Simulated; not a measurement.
# Hf, PBE: a self-consistent calculation at fixed positions

Program: an electronic-structure code (development build), plane waves with its own PAW datasets. The system is an isolated atom, molecule or cluster in a periodic box.

## Input

Lengths are in Å, energies in eV and positions fractional. Keys for the starting density, mixing and convergence are left out.

```yaml
crystal:
  lattice:
    - [7.737321, 0.0, 0.0]
    - [0.0, 7.895468, 0.0]
    - [0.0, 0.0, 7.376124]
  atoms:
    - { symbol: Hf, position: [0.987733, 0.804975, 0.797528] }
kpoints:
  mp_grid: { grid: [1, 1, 1], shift: [0.0, 0.0, 0.0] }
magnetization:
  spin_polarized: false
scf:
  occupations: { method: fermi_dirac }
  lower_state_search: "off"
hamiltonian:
  pseudopotentials: { kind: paw }
  xc: pbe
basis:
  ecutwfc: 420
```

## Result

- Free energy: -15714.7133 eV per cell, -15714.7133 eV per atom (its zero depends on the PAW datasets)
- Energy extrapolated to zero smearing: -15714.4823 eV per cell
- Valence electrons: 26
- k-points at the start of the run: 1
- Spin: not polarised

Electrons near each atom are the smooth valence density's integral over a sphere (radii in Å: Hf 1.40). The spheres may overlap, only waves up to 11 Å⁻¹ are summed, and the values aren't ionic charges.

| Atom | Electrons |
|---|---|
| Hf 1 | 23.65 |

Long-wave Fourier components of the smooth valence density, as its integral over the cell times exp(-iG·r), in electrons:

| h k l | d, Å | Re | Im |
|---|---|---|---|
| 0 1 0 | 7.896 | 8.15 | 22.7 |
| 1 0 0 | 7.737 | 23.9 | 1.85 |
| 0 0 1 | 7.376 | 7.00 | 22.7 |
| 1 1 0 | 5.526 | 5.95 | 21.6 |
| 1 -1 0 | 5.526 | 9.20 | -20.5 |
| 0 1 1 | 5.390 | -17.8 | 13.4 |
| 0 1 -1 | 5.390 | 22.2 | -1.04 |
| 1 0 1 | 5.339 | 4.88 | 21.7 |
| 1 0 -1 | 5.339 | 8.15 | -20.7 |
| 1 1 1 | 4.423 | -17.6 | 11.2 |
| 1 1 -1 | 4.423 | 20.9 | 0.63 |
| 1 -1 1 | 4.423 | 20.8 | 2.59 |
| 1 -1 -1 | 4.423 | -15.7 | -13.8 |
| 0 2 0 | 3.948 | -15.5 | 12.8 |

This state isn't known to be the ground state.
